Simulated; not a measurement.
# Sr2Si4, PBE: a self-consistent calculation at fixed positions

Program: an electronic-structure code (development build), plane waves with its own PAW datasets. The cell is strained, with displaced atoms. It was generated, and needn't be a real material.

## Input

Lengths are in Å, energies in eV and positions fractional. Keys for the starting density, mixing and convergence are left out.

```yaml
crystal:
  lattice:
    - [0.025993, 4.360606, 0.038817]
    - [4.350027, 0.025993, -0.031593]
    - [2.237379, 2.132641, -6.914758]
  atoms:
    - { symbol: Sr, position: [0.912153, 0.135105, 0.739482] }
    - { symbol: Sr, position: [0.056465, 0.844833, 0.273504] }
    - { symbol: Si, position: [0.513586, 0.260192, 0.447613] }
    - { symbol: Si, position: [0.337999, 0.510705, 0.940358] }
    - { symbol: Si, position: [0.434474, 0.746513, 0.564808] }
    - { symbol: Si, position: [0.612189, 0.46365, 0.071743] }
kpoints:
  mp_grid: { grid: [4, 4, 3], shift: [0.0, 0.5, 0.0] }
magnetization:
  spin_polarized: false
scf:
  occupations: { method: gaussian, width: 0.1173 }
  lower_state_search: "off"
hamiltonian:
  pseudopotentials: { kind: paw }
  xc: pbe
basis:
  ecutwfc: 420
```

## Result

- Free energy: -9628.9307 eV per cell, -1604.8218 eV per atom (its zero depends on the PAW datasets)
- Energy extrapolated to zero smearing: -9628.9232 eV per cell
- Valence electrons: 36
- k-points at the start of the run: 24
- Spin: not polarised

Electrons near each atom are the smooth valence density's integral over a sphere (radii in Å: Sr 1.40, Si 1.40). The spheres may overlap, only waves up to 11 Å⁻¹ are summed, and the values aren't ionic charges.

| Atom | Electrons |
|---|---|
| Sr 1 | 8.15 |
| Sr 2 | 8.15 |
| Si 3 | 3.57 |
| Si 4 | 3.87 |
| Si 5 | 3.57 |
| Si 6 | 3.87 |

Long-wave Fourier components of the smooth valence density, as its integral over the cell times exp(-iG·r), in electrons:

| h k l | d, Å | Re | Im |
|---|---|---|---|
| 0 0 1 | 6.917 | -1.92 | 0.09 |
| 1 0 0 | 4.180 | 4.60 | 0.01 |
| 0 1 1 | 4.167 | 3.73 | 0.11 |
| 1 0 1 | 4.137 | -3.96 | -0.03 |
| 0 1 0 | 4.132 | 3.48 | 0.15 |
| 0 0 2 | 3.458 | -5.94 | 0.51 |
| 1 0 -1 | 3.197 | 3.02 | 0.43 |
| 0 1 2 | 3.187 | -8.02 | -0.04 |
| 0 1 -1 | 3.141 | -9.51 | -1.11 |
| 1 0 2 | 3.140 | -9.85 | -0.33 |
| 1 1 1 | 3.098 | 4.65 | 0.65 |
| 1 -1 0 | 3.061 | 2.76 | 0.07 |
| 1 1 0 | 2.830 | 9.40 | 1.64 |
| 1 1 2 | 2.825 | -8.85 | -0.69 |

This state isn't known to be the ground state.
